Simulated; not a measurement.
# TlBiS2, LDA: a self-consistent calculation at fixed positions

Program: an electronic-structure code (development build), plane waves with its own PAW datasets. The cell is strained, with displaced atoms. It was generated, and needn't be a real material.

## Input

Lengths are in Å, energies in eV and positions fractional. Keys for the starting density, mixing and convergence are left out.

```yaml
crystal:
  lattice:
    - [2.042966, 3.544665, 0.002122]
    - [-2.017631, 3.530038, 0.002061]
    - [-0.008336, -2.353944, 7.228454]
  atoms:
    - { symbol: Tl, position: [0.52249, 0.471264, 0.489477] }
    - { symbol: Bi, position: [0.092018, 0.989608, 0.986065] }
    - { symbol: S, position: [0.31183, 0.25413, 0.78457] }
    - { symbol: S, position: [0.718237, 0.769414, 0.188427] }
kpoints:
  mp_grid: { grid: [5, 5, 3], shift: [0.5, 0.5, 0.5] }
magnetization:
  spin_polarized: false
scf:
  occupations: { method: fermi_dirac }
  lower_state_search: "off"
hamiltonian:
  pseudopotentials: { kind: paw }
  xc: lda
basis:
  ecutwfc: 420
```

## Result

- Free energy: -24972.8015 eV per cell, -6243.2004 eV per atom (its zero depends on the PAW datasets)
- Energy extrapolated to zero smearing: -24972.8011 eV per cell
- Valence electrons: 40
- k-points at the start of the run: 38
- Spin: not polarised

Electrons near each atom are the smooth valence density's integral over a sphere (radii in Å: Tl 1.40, Bi 1.40, S 1.32). The spheres may overlap, only waves up to 11 Å⁻¹ are summed, and the values aren't ionic charges.

| Atom | Electrons |
|---|---|
| Tl 1 | 11.17 |
| Bi 2 | 12.79 |
| S 3 | 5.26 |
| S 4 | 5.30 |

Long-wave Fourier components of the smooth valence density, as its integral over the cell times exp(-iG·r), in electrons:

| h k l | d, Å | Re | Im |
|---|---|---|---|
| 0 0 1 | 7.230 | 4.76 | 0.65 |
| 0 0 2 | 3.615 | 11.7 | 1.74 |
| 1 1 -1 | 3.490 | -0.86 | -4.73 |
| 1 0 0 | 3.487 | -2.24 | -3.56 |
| 0 1 0 | 3.466 | 1.47 | -0.87 |
| 1 1 0 | 3.364 | 9.35 | -2.98 |
| 1 0 -1 | 3.358 | 8.26 | -5.87 |
| 0 1 -1 | 3.340 | 10.6 | 1.60 |
| 1 1 -2 | 2.961 | 17.4 | -7.12 |
| 1 0 1 | 2.961 | 17.9 | -4.09 |
| 0 1 1 | 2.948 | 19.2 | 2.86 |
| 1 1 1 | 2.743 | -2.03 | -3.40 |
| 1 0 -2 | 2.738 | -2.12 | -2.83 |
| 0 1 -2 | 2.728 | -1.75 | -0.43 |

This state isn't known to be the ground state.
